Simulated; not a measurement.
# I2Pr2O2, B3LYP: a self-consistent calculation at fixed positions

Program: an electronic-structure code (development build), plane waves with its own PAW datasets. The cell is a known structure type with other elements put in, at an estimated volume. It was generated, and needn't be a real material.

## Input

Lengths are in Å, energies in eV and positions fractional. Keys for the starting density, mixing and convergence are left out.

```yaml
crystal:
  lattice:
    - [4.099642, 0.0, 0.0]
    - [0.0, 4.099642, 0.0]
    - [0.0, 0.0, 9.407407]
  atoms:
    - { symbol: I, position: [0.25, 0.25, 0.649] }
    - { symbol: I, position: [0.75, 0.75, 0.351] }
    - { symbol: Pr, position: [0.25, 0.25, 0.206], spin: 2.0 }
    - { symbol: Pr, position: [0.75, 0.75, 0.794], spin: 2.0 }
    - { symbol: O, position: [0.75, 0.25, 0.0] }
    - { symbol: O, position: [0.25, 0.75, 0.0] }
kpoints:
  mp_grid: { grid: [3, 3, 1], shift: [0, 0, 0] }
magnetization:
  spin_polarized: true
scf:
  occupations: { method: fermi_dirac }
hamiltonian:
  pseudopotentials: { kind: paw }
  xc: b3lyp
basis:
  ecutwfc: 420
```

## Result

The hybrid ran on the mesh above. Its free energy and density were then corrected to a 5×5×2 mesh, by adding the change that a BLYP run showed between the two meshes.

- Free energy: -30098.8763 eV per cell, -5016.4794 eV per atom (its zero depends on the PAW datasets)
- Valence electrons: 72
- Spin: collinear
- Total spin moment of the cell: about 3.9 μB

Electrons near each atom are the smooth valence density's integral over a sphere (radii in Å: I 1.40, Pr 1.40, O 0.95). The spheres may overlap, only waves up to 11 Å⁻¹ are summed, and the values aren't ionic charges. The spin moments are the program's own, from other spheres that don't overlap.

| Atom | Electrons | Spin moment, μB |
|---|---|---|
| I 1 | 15.26 | -0.01 |
| I 2 | 15.26 | -0.01 |
| Pr 3 | 10.21 | 2.09 |
| Pr 4 | 10.21 | 2.09 |
| O 5 | 5.44 | -0.32 |
| O 6 | 5.44 | -0.32 |

Long-wave Fourier components of the smooth valence density, as its integral over the cell times exp(-iG·r), in electrons:

| h k l | d, Å | Re | Im |
|---|---|---|---|
| 0 0 1 | 9.407 | -0.54 | 0.00 |
| 0 0 2 | 4.704 | -11.5 | 0.00 |
| 0 1 1 | 3.758 | 5.42 | 0.00 |
| 0 1 -1 | 3.758 | -5.42 | 0.00 |
| 1 0 1 | 3.758 | 5.42 | 0.00 |
| 1 0 -1 | 3.758 | -5.42 | 0.00 |
| 0 0 3 | 3.136 | 20.7 | 0.00 |
| 0 1 2 | 3.091 | -25.9 | 0.00 |
| 0 1 -2 | 3.091 | 25.9 | 0.00 |
| 1 0 2 | 3.091 | -25.9 | 0.00 |
| 1 0 -2 | 3.091 | 25.9 | 0.00 |
| 1 1 0 | 2.899 | -21.4 | 0.00 |
| 1 -1 0 | 2.899 | 21.6 | 0.00 |
| 1 1 1 | 2.770 | 17.0 | 0.00 |

This state isn't known to be the ground state. A hybrid can settle in a wrong state on a partly filled d or f shell, so these values are doubtful.
